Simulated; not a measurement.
# O6Sr5HB2P2, r2SCAN: a self-consistent calculation at fixed positions

Program: an electronic-structure code (development build), plane waves with its own PAW datasets. The cell is a crystal's, with a point defect. It was generated, and needn't be a real material.

## Input

Lengths are in Å, energies in eV and positions fractional. Keys for the starting density, mixing and convergence are left out.

```yaml
crystal:
  lattice:
    - [4.901124, -0.05104, 0.013373]
    - [-2.494764, 4.520002, -0.062451]
    - [0.032311, -0.155571, 12.236805]
  atoms:
    - { symbol: O, position: [0.50962, 0.003899, 0.247083] }
    - { symbol: O, position: [0.52107, 0.528134, 0.756683] }
    - { symbol: O, position: [0.010066, 0.495111, 0.26403] }
    - { symbol: O, position: [0.501558, 0.952183, 0.75075] }
    - { symbol: O, position: [0.532773, 0.478569, 0.257415] }
    - { symbol: O, position: [0.022648, 0.502106, 0.764283] }
    - { symbol: Sr, position: [0.956604, 0.964627, 0.257822] }
    - { symbol: Sr, position: [0.98708, 0.996072, 0.760577] }
    - { symbol: Sr, position: [0.336728, 0.657987, 0.100215] }
    - { symbol: Sr, position: [0.692331, 0.312917, 0.589574] }
    - { symbol: H, position: [0.31763, 0.689604, 0.401191] }
    - { symbol: Sr, position: [0.653646, 0.351583, 0.9165] }
    - { symbol: B, position: [0.3536, 0.676986, 0.742775] }
    - { symbol: B, position: [0.643946, 0.304138, 0.228807] }
    - { symbol: P, position: [0.987152, 0.999303, 0.000682] }
    - { symbol: P, position: [0.992553, 0.984925, 0.493754] }
kpoints:
  mp_grid: { grid: [4, 4, 2], shift: [0.5, 0.5, 0.0] }
magnetization:
  spin_polarized: true
scf:
  occupations: { method: fermi_dirac }
hamiltonian:
  pseudopotentials: { kind: paw }
  xc: r2scan
total_charge: -1
basis:
  ecutwfc: 500
```

## Result

- Free energy: -23041.1061 eV per cell, -1440.0691 eV per atom (its zero depends on the PAW datasets)
- Energy extrapolated to zero smearing: -23041.0900 eV per cell
- Valence electrons: 104
- k-points at the start of the run: 16
- Spin: collinear
- Total spin moment of the cell: about 0.0 μB

Electrons near each atom are the smooth valence density's integral over a sphere (radii in Å: O 0.95, Sr 1.40, H 0.66, B 1.15, P 1.39). The spheres may overlap, only waves up to 11 Å⁻¹ are summed, and the values aren't ionic charges. The spin moments are the program's own, from other spheres that don't overlap.

| Atom | Electrons | Spin moment, μB |
|---|---|---|
| O 1 | 5.93 | -0.01 |
| O 2 | 5.95 | 0.00 |
| O 3 | 5.71 | -0.01 |
| O 4 | 6.09 | 0.00 |
| O 5 | 5.96 | 0.00 |
| O 6 | 5.89 | 0.00 |
| Sr 7 | 8.24 | 0.00 |
| Sr 8 | 8.27 | 0.00 |
| Sr 9 | 8.18 | 0.00 |
| Sr 10 | 8.05 | 0.02 |
| H 11 | 0.41 | -0.42 |
| Sr 12 | 8.14 | 0.00 |
| B 13 | 5.82 | 0.00 |
| B 14 | 5.05 | 0.00 |
| P 15 | 4.61 | 0.00 |
| P 16 | 4.31 | 0.33 |

Long-wave Fourier components of the smooth valence density, as its integral over the cell times exp(-iG·r), in electrons:

| h k l | d, Å | Re | Im |
|---|---|---|---|
| 0 0 1 | 12.234 | 7.45 | 3.29 |
| 0 0 2 | 6.117 | -36.3 | -2.70 |
| 0 1 0 | 4.493 | -2.82 | -1.66 |
| 1 -1 0 | 4.339 | -2.81 | -1.80 |
| 1 0 0 | 4.266 | -2.98 | 8.82 |
| 0 1 -1 | 4.252 | -7.18 | 5.12 |
| 0 1 1 | 4.184 | 0.33 | 2.42 |
| 1 -1 1 | 4.111 | 2.61 | 2.05 |
| 0 0 3 | 4.078 | -2.07 | 5.46 |
| 1 -1 -1 | 4.068 | -2.10 | 3.72 |
| 1 0 -1 | 4.038 | 0.79 | -3.07 |
| 1 0 1 | 4.019 | -7.81 | -4.83 |
| 0 1 -2 | 3.665 | -1.04 | -5.96 |
| 0 1 2 | 3.579 | 4.43 | -4.79 |

This state isn't known to be the ground state.
